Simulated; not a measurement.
# Tl2O4Cl2Sr2, a composed functional: a self-consistent calculation at fixed positions

Program: an electronic-structure code (development build), plane waves with its own PAW datasets. The cell is a known structure type with other elements put in, at an estimated volume. It was generated, and needn't be a real material.

## Input

Lengths are in Å, energies in eV and positions fractional. Keys for the starting density, mixing and convergence are left out.

```yaml
crystal:
  lattice:
    - [5.684475, 0.0, 0.0]
    - [2.842238, -6.319884, 0.0]
    - [0.0, 0.0, -5.564628]
  atoms:
    - { symbol: Tl, position: [0.0796, 0.8408, 0.75] }
    - { symbol: Tl, position: [0.9204, 0.1592, 0.25] }
    - { symbol: O, position: [0.247, 0.0, 0.0] }
    - { symbol: O, position: [0.753, 0.0, 0.5] }
    - { symbol: O, position: [0.753, 0.0, 0.0] }
    - { symbol: O, position: [0.247, 0.0, 0.5] }
    - { symbol: Cl, position: [0.7456, 0.5088, 0.75] }
    - { symbol: Cl, position: [0.2544, 0.4912, 0.25] }
    - { symbol: Sr, position: [0.3943, 0.2114, 0.75] }
    - { symbol: Sr, position: [0.6057, 0.7886, 0.25] }
kpoints:
  mp_grid: { grid: [4, 3, 3], shift: [0.5, 0.0, 0.5] }
magnetization:
  spin_polarized: false
scf:
  occupations: { method: gaussian, width: 0.0229 }
  lower_state_search: "off"
hamiltonian:
  pseudopotentials: { kind: paw }
  xc:
    exchange: { pbe: { weight: 1.0, kappa: 0.947, mu: 0.1332 } }
    correlation: { pbe: { weight: 1.0, beta: 0.0797 } }
basis:
  ecutwfc: 420
```

## Result

- Free energy: -33920.0859 eV per cell, -3392.0086 eV per atom (its zero depends on the PAW datasets)
- Energy extrapolated to zero smearing: -33920.0859 eV per cell
- Valence electrons: 84
- k-points at the start of the run: 12
- Spin: not polarised

Electrons near each atom are the smooth valence density's integral over a sphere (radii in Å: Tl 1.40, O 0.95, Cl 1.28, Sr 1.40). The spheres may overlap, only waves up to 11 Å⁻¹ are summed, and the values aren't ionic charges.

| Atom | Electrons |
|---|---|
| Tl 1 | 11.27 |
| Tl 2 | 11.27 |
| O 3 | 5.59 |
| O 4 | 5.59 |
| O 5 | 5.59 |
| O 6 | 5.59 |
| Cl 7 | 6.14 |
| Cl 8 | 6.14 |
| Sr 9 | 8.15 |
| Sr 10 | 8.15 |

Long-wave Fourier components of the smooth valence density, as its integral over the cell times exp(-iG·r), in electrons:

| h k l | d, Å | Re | Im |
|---|---|---|---|
| 0 1 0 | 6.320 | 26.6 | 0.00 |
| 1 0 0 | 5.184 | 6.27 | 0.00 |
| 1 1 0 | 5.184 | 6.27 | 0.00 |
| 0 1 1 | 4.176 | -3.23 | 0.00 |
| 0 1 -1 | 4.176 | 3.23 | 0.00 |
| 1 1 1 | 3.793 | -6.07 | 0.00 |
| 1 1 -1 | 3.793 | 6.07 | 0.00 |
| 1 0 1 | 3.793 | 6.07 | 0.00 |
| 1 0 -1 | 3.793 | -6.07 | 0.00 |
| 1 -1 0 | 3.385 | 6.43 | 0.00 |
| 1 2 0 | 3.385 | 6.43 | 0.00 |
| 0 2 0 | 3.160 | 11.2 | 0.00 |
| 1 2 1 | 2.892 | -28.0 | 0.00 |
| 1 2 -1 | 2.892 | 28.0 | 0.00 |

This state isn't known to be the ground state.
